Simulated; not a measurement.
# Cr6Os2, r2SCAN: a self-consistent calculation at fixed positions

Program: an electronic-structure code (development build), plane waves with its own PAW datasets. The cell is a slab in vacuum. It was generated, and needn't be a real material.

## Input

Lengths are in Å, energies in eV and positions fractional. Keys for the starting density, mixing and convergence are left out.

```yaml
crystal:
  lattice:
    - [4.622653, 0.0, 0.0]
    - [0.357384, -6.660667, 0.0]
    - [0.0, 0.0, 19.41435133]
  atoms:
    - { symbol: Cr, position: [0.500915, 0.922394, 0.47470501] }
    - { symbol: Cr, position: [0.974643, 0.678215, 0.47480716] }
    - { symbol: Cr, position: [0.507918, 0.647728, 0.56217955] }
    - { symbol: Cr, position: [0.994963, 0.916242, 0.5613828] }
    - { symbol: Cr, position: [0.753574, 0.295591, 0.52051077] }
    - { symbol: Cr, position: [0.249041, 0.303542, 0.52214606] }
    - { symbol: Os, position: [0.992414, 0.048412, 0.43901929] }
    - { symbol: Os, position: [0.496418, 0.553819, 0.43782045] }
kpoints:
  mp_grid: { grid: [4, 3, 1], shift: [0.5, 0.0, 0.0] }
magnetization:
  spin_polarized: false
scf:
  occupations: { method: fermi_dirac }
  lower_state_search: "off"
hamiltonian:
  pseudopotentials: { kind: paw }
  xc: r2scan
efield:
  axis: 3
  dipole_correction: true
basis:
  ecutwfc: 500
```

## Result

- Free energy: -43073.3348 eV per cell, -5384.1669 eV per atom (its zero depends on the PAW datasets)
- Energy extrapolated to zero smearing: -43073.0601 eV per cell
- Valence electrons: 116
- k-points at the start of the run: 6
- Spin: not polarised

Electrons near each atom are the smooth valence density's integral over a sphere (radii in Å: Cr 1.40, Os 1.40). The spheres may overlap, only waves up to 11 Å⁻¹ are summed, and the values aren't ionic charges.

| Atom | Electrons |
|---|---|
| Cr 1 | 13.43 |
| Cr 2 | 13.52 |
| Cr 3 | 13.18 |
| Cr 4 | 13.18 |
| Cr 5 | 13.57 |
| Cr 6 | 13.43 |
| Os 7 | 14.77 |
| Os 8 | 14.76 |

Long-wave Fourier components of the smooth valence density, as its integral over the cell times exp(-iG·r), in electrons:

| h k l | d, Å | Re | Im |
|---|---|---|---|
| 0 0 1 | 19.414 | -110 | -2.11 |
| 0 0 2 | 9.707 | 91.9 | 3.60 |
| 0 1 0 | 6.661 | 1.43 | 10.2 |
| 0 0 3 | 6.471 | -67.3 | -4.12 |
| 0 1 1 | 6.300 | -1.18 | -9.54 |
| 0 1 -1 | 6.300 | -1.24 | -8.11 |
| 0 1 2 | 5.492 | -0.11 | 6.64 |
| 0 1 -2 | 5.492 | 1.28 | 3.62 |
| 0 0 4 | 4.854 | 40.8 | 3.74 |
| 0 1 3 | 4.641 | 2.73 | -2.41 |
| 0 1 -3 | 4.641 | -2.15 | 2.47 |
| 1 0 0 | 4.616 | 0.18 | 3.19 |
| 1 0 1 | 4.491 | -0.04 | -2.95 |
| 1 0 -1 | 4.491 | -0.43 | -3.16 |

This state isn't known to be the ground state.
